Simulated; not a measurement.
# TbPd2Si2, r2SCAN: a self-consistent calculation at fixed positions

Program: an electronic-structure code (development build), plane waves with its own PAW datasets. The cell matches entry 1539556 of the Crystallography Open Database, at 0.989 times its volume per atom.

## Input

Lengths are in Å, energies in eV and positions fractional. Keys for the starting density, mixing and convergence are left out.

```yaml
crystal:
  lattice:
    - [-2.0241736, 2.0241736, 4.93214833]
    - [2.0241736, -2.0241736, 4.93214833]
    - [2.0241736, 2.0241736, -4.93214833]
  atoms:
    - { symbol: Tb, position: [0.0, 0.0, 0.0] }
    - { symbol: Pd, position: [0.75, 0.25, 0.5] }
    - { symbol: Pd, position: [0.25, 0.75, 0.5] }
    - { symbol: Si, position: [0.383, 0.383, 0.0] }
    - { symbol: Si, position: [0.617, 0.617, 0.0] }
kpoints:
  mp_grid: { grid: [5, 5, 6], shift: [0.0, 0.0, 0.0] }
magnetization:
  spin_polarized: true
scf:
  occupations: { method: fermi_dirac }
hamiltonian:
  pseudopotentials: { kind: paw }
  xc: r2scan
basis:
  ecutwfc: 500
```

## Result

- Free energy: -25211.2952 eV per cell, -5042.2590 eV per atom (its zero depends on the PAW datasets)
- Energy extrapolated to zero smearing: -25211.2517 eV per cell
- Valence electrons: 63
- k-points at the start of the run: 76 (the crystal's symmetry wasn't imposed)
- Spin: collinear
- Total spin moment of the cell: about 6.1 μB

Electrons near each atom are the smooth valence density's integral over a sphere (radii in Å: Tb 1.40, Pd 1.40, Si 1.40). The spheres may overlap, only waves up to 11 Å⁻¹ are summed, and the values aren't ionic charges. The spin moments are the program's own, from other spheres that don't overlap.

| Atom | Electrons | Spin moment, μB |
|---|---|---|
| Tb 1 | 16.73 | 6.04 |
| Pd 2 | 17.72 | 0.01 |
| Pd 3 | 17.72 | 0.01 |
| Si 4 | 3.90 | -0.01 |
| Si 5 | 3.90 | -0.01 |

Long-wave Fourier components of the smooth valence density, as its integral over the cell times exp(-iG·r), in electrons:

| h k l | d, Å | Re | Im |
|---|---|---|---|
| 1 1 -1 | 4.932 | -14.5 | 0.00 |
| 0 1 0 | 3.745 | 10.7 | 0.00 |
| 0 1 -1 | 3.745 | 10.7 | 0.00 |
| 1 0 0 | 3.745 | 10.7 | 0.00 |
| 1 0 -1 | 3.745 | 10.7 | 0.00 |
| 0 0 1 | 2.863 | -9.58 | 0.00 |
| 1 -1 0 | 2.863 | -9.58 | 0.00 |
| 1 2 -2 | 2.552 | 10.6 | 0.00 |
| 1 2 -1 | 2.552 | 10.6 | 0.00 |
| 2 1 -2 | 2.552 | 10.6 | 0.00 |
| 2 1 -1 | 2.552 | 10.6 | 0.00 |
| 0 2 -1 | 2.476 | 29.3 | 0.00 |
| 1 1 0 | 2.476 | 29.3 | 0.00 |
| 1 1 -2 | 2.476 | 29.3 | 0.00 |

This state isn't known to be the ground state. An open f shell has many self-consistent states, and a run often ends in a higher one.
